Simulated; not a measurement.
# Se4Tm4, r2SCAN: a self-consistent calculation at fixed positions

Program: an electronic-structure code (development build), plane waves with its own PAW datasets. The cell is strained, with displaced atoms. It was generated, and needn't be a real material.

## Input

Lengths are in Å, energies in eV and positions fractional. Keys for the starting density, mixing and convergence are left out.

```yaml
crystal:
  lattice:
    - [-2.854043, 5.704942, 2.852627]
    - [2.856695, -2.854435, 5.711835]
    - [2.853386, 2.851939, 0.000407]
  atoms:
    - { symbol: Se, position: [0.016991, 0.982386, 0.004696] }
    - { symbol: Se, position: [0.976819, 0.477587, 0.479289] }
    - { symbol: Se, position: [0.548777, 0.755536, 0.74591] }
    - { symbol: Se, position: [0.494562, 0.261096, 0.288169] }
    - { symbol: Tm, position: [0.272282, 0.350329, 0.867007] }
    - { symbol: Tm, position: [0.230602, 0.892983, 0.372527] }
    - { symbol: Tm, position: [0.741862, 0.102439, 0.662049] }
    - { symbol: Tm, position: [0.760024, 0.647908, 0.182758] }
kpoints:
  mp_grid: { grid: [3, 3, 5], shift: [0.0, 0.5, 0.0] }
magnetization:
  spin_polarized: false
scf:
  occupations: { method: fermi_dirac }
  lower_state_search: standard
hamiltonian:
  pseudopotentials: { kind: paw }
  xc: r2scan
basis:
  ecutwfc: 500
```

## Result

- Free energy: -73616.3586 eV per cell, -9202.0448 eV per atom (its zero depends on the PAW datasets)
- Energy extrapolated to zero smearing: -73615.7786 eV per cell
- Valence electrons: 156
- k-points at the start of the run: 23
- Spin: not polarised

Electrons near each atom are the smooth valence density's integral over a sphere (radii in Å: Se 1.40, Tm 1.40). The spheres may overlap, only waves up to 11 Å⁻¹ are summed, and the values aren't ionic charges.

| Atom | Electrons |
|---|---|
| Se 1 | 15.42 |
| Se 2 | 15.25 |
| Se 3 | 15.41 |
| Se 4 | 15.32 |
| Tm 5 | 20.99 |
| Tm 6 | 21.02 |
| Tm 7 | 21.01 |
| Tm 8 | 21.14 |

Long-wave Fourier components of the smooth valence density, as the integral over the cell of the density times exp(-iG·r), in electrons:

| h k l | d, Å | Re | Im |
|---|---|---|---|
| 0 1 0 | 6.888 | 7.79 | -0.07 |
| 1 0 0 | 6.589 | 0.34 | 4.82 |
| 1 -1 0 | 5.239 | 14.4 | -8.72 |
| 1 1 0 | 4.394 | -8.88 | 2.27 |
| 0 0 1 | 3.858 | -5.79 | -2.33 |
| 1 0 1 | 3.857 | -1.37 | -11.8 |
| 0 2 0 | 3.444 | -2.07 | 8.59 |
| 0 1 1 | 3.442 | 11.7 | 6.17 |
| 1 -1 1 | 3.441 | -10.3 | 3.70 |
| 1 -2 0 | 3.297 | -17.8 | -4.39 |
| 1 1 1 | 3.295 | -19.4 | 5.80 |
| 0 1 -1 | 3.295 | -18.6 | -6.32 |
| 2 0 0 | 3.294 | -21.6 | -4.07 |
| 2 -1 0 | 3.197 | -18.3 | -11.6 |

This state isn't known to be the ground state. Spin polarisation was switched off, and a magnetic state may lie much lower.
